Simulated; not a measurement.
# AlLu, r2SCAN: a self-consistent calculation at fixed positions

Program: an electronic-structure code (development build), plane waves with its own PAW datasets. The cell is a known structure type with other elements put in, at an estimated volume. It was generated, and needn't be a real material.

## Input

Lengths are in Å, energies in eV and positions fractional. Keys for the starting density, mixing and convergence are left out.

```yaml
crystal:
  lattice:
    - [0.0, 2.552402, 2.552402]
    - [2.552402, 0.0, 2.552402]
    - [2.552402, 2.552402, 0.0]
  atoms:
    - { symbol: Al, position: [0.5, 0.5, 0.5] }
    - { symbol: Lu, position: [0.0, 0.0, 0.0] }
kpoints:
  mp_grid: { grid: [6, 6, 6], shift: [0.0, 0.0, 0.0] }
magnetization:
  spin_polarized: false
scf:
  occupations: { method: methfessel_paxton, width: 0.2378 }
  lower_state_search: "off"
hamiltonian:
  pseudopotentials: { kind: paw }
  xc: r2scan
basis:
  ecutwfc: 500
```

## Result

- Free energy: -15282.0357 eV per cell, -7641.0179 eV per atom (its zero depends on the PAW datasets)
- Energy extrapolated to zero smearing: -15282.0309 eV per cell
- Valence electrons: 28
- k-points at the start of the run: 16
- Spin: not polarised

Electrons near each atom are the smooth valence density's integral over a sphere (radii in Å: Al 1.40, Lu 1.40). The spheres may overlap, only waves up to 11 Å⁻¹ are summed, and the values aren't ionic charges.

| Atom | Electrons |
|---|---|
| Al 1 | 2.69 |
| Lu 2 | 23.44 |

Long-wave Fourier components of the smooth valence density, as its integral over the cell times exp(-iG·r), in electrons:

| h k l | d, Å | Re | Im |
|---|---|---|---|
| 0 0 1 | 2.947 | 16.6 | 0.00 |
| 0 1 0 | 2.947 | 16.6 | 0.00 |
| 1 0 0 | 2.947 | 16.6 | 0.00 |
| 1 1 1 | 2.947 | 16.6 | 0.00 |
| 0 1 1 | 2.552 | 15.6 | 0.00 |
| 1 0 1 | 2.552 | 15.6 | 0.00 |
| 1 1 0 | 2.552 | 15.6 | 0.00 |
| 0 1 -1 | 1.805 | 11.0 | 0.00 |
| 1 0 -1 | 1.805 | 11.0 | 0.00 |
| 1 1 2 | 1.805 | 11.0 | 0.00 |
| 1 2 1 | 1.805 | 11.0 | 0.00 |
| 1 -1 0 | 1.805 | 11.0 | 0.00 |
| 2 1 1 | 1.805 | 11.0 | 0.00 |
| 0 1 2 | 1.539 | 9.08 | 0.00 |

This state isn't known to be the ground state.
